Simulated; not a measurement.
# Sb2Na2TiO, r2SCAN +U: a self-consistent calculation at fixed positions

Program: an electronic-structure code (development build), plane waves with its own PAW datasets. The cell is a crystal's, with a point defect. It was generated, and needn't be a real material.

## Input

Lengths are in Å, energies in eV and positions fractional. Keys for the starting density, mixing and convergence are left out.

```yaml
crystal:
  lattice:
    - [0.001053, 4.151898, 0.00181]
    - [4.166857, 0.001053, -0.002559]
    - [2.089056, 2.072866, -8.295128]
  atoms:
    - { symbol: Sb, position: [0.097779, 0.122725, 0.740513] }
    - { symbol: Sb, position: [0.839779, 0.895448, 0.23381] }
    - { symbol: Na, position: [0.350764, 0.335027, 0.358705] }
    - { symbol: Na, position: [0.710721, 0.688823, 0.614492] }
    - { symbol: Ti, position: [0.040799, 0.452693, 0.003563] }
    - { symbol: O, position: [0.492289, 0.56546, 0.972471] }
kpoints:
  mp_grid: { grid: [5, 5, 2], shift: [0.0, 0.0, 0.0] }
magnetization:
  spin_polarized: true
scf:
  occupations: { method: methfessel_paxton, width: 0.1254 }
hamiltonian:
  pseudopotentials: { kind: paw }
  xc: r2scan
  hubbard:
    projectors: all-electron-ortho-atomic
    sites: [{ species: Ti, l: d, u_eff: 6.84 }]
basis:
  ecutwfc: 500
```

## Result

- Free energy: -19045.3416 eV per cell, -3174.2236 eV per atom (its zero depends on the PAW datasets)
- Energy extrapolated to zero smearing: -19045.3414 eV per cell
- Valence electrons: 66
- k-points at the start of the run: 26
- Spin: collinear
- Total spin moment of the cell: about -0.3 μB

Electrons near each atom are the smooth valence density's integral over a sphere (radii in Å: Sb 1.40, Na 1.40, Ti 1.40, O 0.95). The spheres may overlap, only waves up to 11 Å⁻¹ are summed, and the values aren't ionic charges. The spin moments are the program's own, from other spheres that don't overlap.

| Atom | Electrons | Spin moment, μB |
|---|---|---|
| Sb 1 | 13.06 | -0.22 |
| Sb 2 | 13.20 | -0.24 |
| Na 3 | 8.31 | -0.03 |
| Na 4 | 8.31 | -0.02 |
| Ti 5 | 10.77 | 0.59 |
| O 6 | 5.64 | -0.13 |

Eigenvalues of the Hubbard occupation matrices (spin up; spin down):

- Ti 5 3d: 0.04 0.12 0.14 0.33 0.90; 0.04 0.09 0.10 0.20 0.23

Long-wave Fourier components of the smooth valence density, as its integral over the cell times exp(-iG·r), in electrons:

| h k l | d, Å | Re | Im |
|---|---|---|---|
| 0 0 1 | 8.295 | 5.60 | -0.19 |
| 0 0 2 | 4.147 | -8.77 | -2.26 |
| 0 1 1 | 4.043 | -3.65 | -0.84 |
| 0 1 0 | 4.040 | -3.00 | -0.84 |
| 1 0 0 | 4.029 | 11.6 | 1.71 |
| 1 0 1 | 4.027 | 13.4 | 1.39 |
| 0 1 2 | 3.330 | -13.6 | -1.91 |
| 0 1 -1 | 3.326 | -10.5 | -0.11 |
| 1 0 -1 | 3.322 | 1.56 | -6.35 |
| 1 0 2 | 3.319 | 3.63 | -8.98 |
| 1 1 1 | 2.942 | 27.3 | 0.44 |
| 1 -1 0 | 2.940 | 27.9 | 8.53 |
| 1 1 2 | 2.773 | -12.2 | 0.90 |
| 1 -1 -1 | 2.773 | -11.8 | 6.30 |

This state isn't known to be the ground state.
